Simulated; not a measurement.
# F8Ag2Na2, a composed functional: a self-consistent calculation at fixed positions

Program: an electronic-structure code (development build), plane waves with its own PAW datasets. The cell matches entry 1509326 of the Crystallography Open Database, at 1.026 times its volume per atom.

## Input

Lengths are in Å, energies in eV and positions fractional. Keys for the starting density, mixing and convergence are left out.

```yaml
crystal:
  lattice:
    - [0.0, 5.588183, 0.0]
    - [5.588183, 0.0, 0.0]
    - [2.794092, 2.794092, -5.325922]
  atoms:
    - { symbol: F, position: [0.798, 0.298, 0.746] }
    - { symbol: F, position: [0.298, 0.456, 0.746] }
    - { symbol: F, position: [0.456, 0.956, 0.746] }
    - { symbol: F, position: [0.956, 0.798, 0.746] }
    - { symbol: F, position: [0.702, 0.544, 0.254] }
    - { symbol: F, position: [0.202, 0.702, 0.254] }
    - { symbol: F, position: [0.044, 0.202, 0.254] }
    - { symbol: F, position: [0.544, 0.044, 0.254] }
    - { symbol: Ag, position: [0.5, 0.0, 0.0] }
    - { symbol: Ag, position: [0.0, 0.5, 0.0] }
    - { symbol: Na, position: [0.25, 0.25, 0.5] }
    - { symbol: Na, position: [0.75, 0.75, 0.5] }
kpoints:
  mp_grid: { grid: [4, 4, 4], shift: [0.0, 0.0, 0.5] }
magnetization:
  spin_polarized: false
scf:
  occupations: { method: fermi_dirac }
  lower_state_search: "off"
hamiltonian:
  pseudopotentials: { kind: paw }
  xc: { exchange: rpw86, correlation: pbe }
basis:
  ecutwfc: 420
```

## Result

- Free energy: -24784.3920 eV per cell, -2065.3660 eV per atom (its zero depends on the PAW datasets)
- Energy extrapolated to zero smearing: -24784.3918 eV per cell
- Valence electrons: 112
- k-points at the start of the run: 11
- Spin: not polarised

Electrons near each atom are the smooth valence density's integral over a sphere (radii in Å: F 0.96, Ag 1.40, Na 1.40). The spheres may overlap, only waves up to 11 Å⁻¹ are summed, and the values aren't ionic charges.

| Atom | Electrons |
|---|---|
| F 1 | 6.68 |
| F 2 | 6.68 |
| F 3 | 6.68 |
| F 4 | 6.68 |
| F 5 | 6.68 |
| F 6 | 6.68 |
| F 7 | 6.68 |
| F 8 | 6.68 |
| Ag 9 | 18.60 |
| Ag 10 | 18.60 |
| Na 11 | 8.26 |
| Na 12 | 8.26 |

Long-wave Fourier components of the smooth valence density, as its integral over the cell times exp(-iG·r), in electrons:

| h k l | d, Å | Re | Im |
|---|---|---|---|
| 0 0 1 | 5.326 | 15.2 | 0.00 |
| 1 1 1 | 3.951 | -25.4 | 0.00 |
| 1 -1 0 | 3.951 | -25.4 | 0.00 |
| 1 1 0 | 3.173 | -39.1 | 0.00 |
| 1 1 2 | 3.173 | -39.1 | 0.00 |
| 1 -1 1 | 3.173 | -39.1 | 0.00 |
| 1 -1 -1 | 3.173 | -39.1 | 0.00 |
| 0 2 1 | 2.794 | 13.5 | 0.00 |
| 2 0 1 | 2.794 | 13.5 | 0.00 |
| 0 0 2 | 2.663 | -5.29 | 0.00 |
| 0 2 0 | 2.474 | 9.34 | 0.00 |
| 0 2 2 | 2.474 | 9.34 | 0.00 |
| 2 0 0 | 2.474 | 9.34 | 0.00 |
| 2 0 2 | 2.474 | 9.34 | 0.00 |

This state isn't known to be the ground state.
